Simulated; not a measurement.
# Yb2P2, r2SCAN: a self-consistent calculation at fixed positions

Program: an electronic-structure code (development build), plane waves with its own PAW datasets. The cell is strained, with displaced atoms. It was generated, and needn't be a real material.

## Input

Lengths are in Å, energies in eV and positions fractional. Keys for the starting density, mixing and convergence are left out.

```yaml
crystal:
  lattice:
    - [-2.675406, 0.005522, 2.639288]
    - [2.779832, 0.063269, 2.743714]
    - [0.057747, 5.392642, 0.068791]
  atoms:
    - { symbol: Yb, position: [0.005169, 0.014364, 0.477809] }
    - { symbol: Yb, position: [0.48956, 0.536239, 0.996711] }
    - { symbol: P, position: [0.013724, 0.033825, 0.999702] }
    - { symbol: P, position: [0.493673, 0.50454, 0.474325] }
kpoints:
  mp_grid: { grid: [5, 5, 4], shift: [0.5, 0.5, 0.0] }
magnetization:
  spin_polarized: false
scf:
  occupations: { method: cold, width: 0.0237 }
  lower_state_search: standard
hamiltonian:
  pseudopotentials: { kind: paw }
  xc: r2scan
basis:
  ecutwfc: 500
```

## Result

- Free energy: -29135.2061 eV per cell, -7283.8015 eV per atom (its zero depends on the PAW datasets)
- Energy extrapolated to zero smearing: -29135.2060 eV per cell
- Valence electrons: 58
- k-points at the start of the run: 51
- Spin: not polarised

Electrons near each atom are the smooth valence density's integral over a sphere (radii in Å: Yb 1.40, P 1.39). The spheres may overlap, only waves up to 11 Å⁻¹ are summed, and the values aren't ionic charges.

| Atom | Electrons |
|---|---|
| Yb 1 | 22.20 |
| Yb 2 | 22.21 |
| P 3 | 4.78 |
| P 4 | 4.77 |

Long-wave Fourier components of the smooth valence density, as its integral over the cell times exp(-iG·r), in electrons:

| h k l | d, Å | Re | Im |
|---|---|---|---|
| 0 0 1 | 5.391 | 0.25 | -3.10 |
| 0 1 0 | 3.904 | 0.34 | 2.01 |
| 1 0 0 | 3.758 | 0.02 | -2.17 |
| 0 1 1 | 3.212 | -29.5 | 2.51 |
| 0 1 -1 | 3.114 | -28.6 | 7.13 |
| 1 0 1 | 3.087 | -29.3 | -3.00 |
| 1 0 -1 | 3.078 | -29.1 | 1.68 |
| 1 -1 0 | 2.726 | 33.1 | 5.63 |
| 0 0 2 | 2.695 | 32.7 | 5.29 |
| 1 1 0 | 2.689 | 33.0 | -4.73 |
| 1 -1 -1 | 2.453 | -0.48 | 5.24 |
| 1 1 1 | 2.431 | -0.17 | -2.72 |
| 1 -1 1 | 2.413 | -0.39 | 1.46 |
| 1 1 -1 | 2.383 | 0.21 | 0.95 |

This state isn't known to be the ground state.
